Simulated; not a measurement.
# V4B4O12, PBE +U: a self-consistent calculation at fixed positions

Program: an electronic-structure code (development build), plane waves with its own PAW datasets. The cell is a known structure type with other elements put in, at an estimated volume. It was generated, and needn't be a real material.

## Input

Lengths are in Å, energies in eV and positions fractional. Keys for the starting density, mixing and convergence are left out.

```yaml
crystal:
  lattice:
    - [2.23062364, 3.86354822, 0.0]
    - [-4.46124728, 7.72709644, 0.0]
    - [0.0, -2.57569881, 4.6171596]
  atoms:
    - { symbol: V, position: [0.0, 0.0, 0.0] }
    - { symbol: V, position: [0.0, 0.5, 0.0] }
    - { symbol: V, position: [0.5, 0.25, 0.5] }
    - { symbol: V, position: [0.5, 0.75, 0.5] }
    - { symbol: B, position: [0.25, 0.125, 0.75] }
    - { symbol: B, position: [0.25, 0.625, 0.75] }
    - { symbol: B, position: [0.75, 0.375, 0.25] }
    - { symbol: B, position: [0.75, 0.875, 0.25] }
    - { symbol: O, position: [0.55201, 0.125, 0.75] }
    - { symbol: O, position: [0.55201, 0.625, 0.75] }
    - { symbol: O, position: [0.94799, 0.276005, 0.75] }
    - { symbol: O, position: [0.94799, 0.776005, 0.75] }
    - { symbol: O, position: [0.25, 0.473995, 0.75] }
    - { symbol: O, position: [0.25, 0.973995, 0.75] }
    - { symbol: O, position: [0.44799, 0.375, 0.25] }
    - { symbol: O, position: [0.44799, 0.875, 0.25] }
    - { symbol: O, position: [0.05201, 0.223995, 0.25] }
    - { symbol: O, position: [0.05201, 0.723995, 0.25] }
    - { symbol: O, position: [0.75, 0.026005, 0.25] }
    - { symbol: O, position: [0.75, 0.526005, 0.25] }
kpoints:
  mp_grid: { grid: [5, 3, 4], shift: [0.5, 0.0, 0.0] }
magnetization:
  spin_polarized: true
scf:
  occupations: { method: cold, width: 0.0163 }
hamiltonian:
  pseudopotentials: { kind: paw }
  xc: pbe
  hubbard:
    projectors: all-electron-ortho-atomic
    sites: [{ species: V, l: d, u_eff: 1.71 }]
basis:
  ecutwfc: 420
```

## Result

- Free energy: -19092.3603 eV per cell, -954.6180 eV per atom (its zero depends on the PAW datasets)
- Energy extrapolated to zero smearing: -19092.3603 eV per cell
- Valence electrons: 136
- k-points at the start of the run: 31
- Spin: collinear
- Total spin moment of the cell: about 8.0 μB

Electrons near each atom are the smooth valence density's integral over a sphere (radii in Å: V 1.40, B 1.15, O 0.95). The spheres may overlap, only waves up to 11 Å⁻¹ are summed, and the values aren't ionic charges. The spin moments are the program's own, from other spheres that don't overlap.

| Atom | Electrons | Spin moment, μB |
|---|---|---|
| V 1 | 13.32 | 1.50 |
| V 2 | 13.32 | 1.50 |
| V 3 | 13.32 | 1.50 |
| V 4 | 13.32 | 1.50 |
| B 5 | 5.75 | 0.01 |
| B 6 | 5.75 | 0.01 |
| B 7 | 5.75 | 0.01 |
| B 8 | 5.75 | 0.01 |
| O 9 | 6.02 | -0.01 |
| O 10 | 6.02 | -0.01 |
| O 11 | 6.02 | -0.01 |
| O 12 | 6.02 | -0.01 |
| O 13 | 6.02 | -0.01 |
| O 14 | 6.02 | -0.01 |
| O 15 | 6.02 | -0.01 |
| O 16 | 6.02 | -0.01 |
| O 17 | 6.02 | -0.01 |
| O 18 | 6.02 | -0.01 |
| O 19 | 6.02 | -0.01 |
| O 20 | 6.02 | -0.01 |

Long-wave Fourier components of the smooth valence density, as its integral over the cell times exp(-iG·r), in electrons:

| h k l | d, Å | Re | Im |
|---|---|---|---|
| 0 2 -1 | 3.374 | 23.2 | 0.00 |
| 1 0 -1 | 3.374 | 23.2 | 0.00 |
| 1 2 0 | 3.374 | 23.2 | 0.00 |
| 0 2 1 | 2.579 | 39.2 | 0.00 |
| 1 2 -2 | 2.579 | 39.2 | 0.00 |
| 1 0 1 | 2.579 | 39.2 | 0.00 |
| 0 0 2 | 2.309 | -20.0 | 0.00 |
| 1 4 -1 | 2.231 | 7.95 | 0.00 |
| 1 -2 0 | 2.231 | 7.95 | 0.00 |
| 2 2 -1 | 2.231 | 7.95 | 0.00 |
| 1 4 0 | 2.009 | 31.0 | 0.00 |
| 1 -2 -1 | 2.009 | -31.0 | 0.00 |
| 1 4 -2 | 2.009 | -31.0 | 0.00 |
| 1 -2 1 | 2.009 | 31.0 | 0.00 |

This state isn't known to be the ground state.
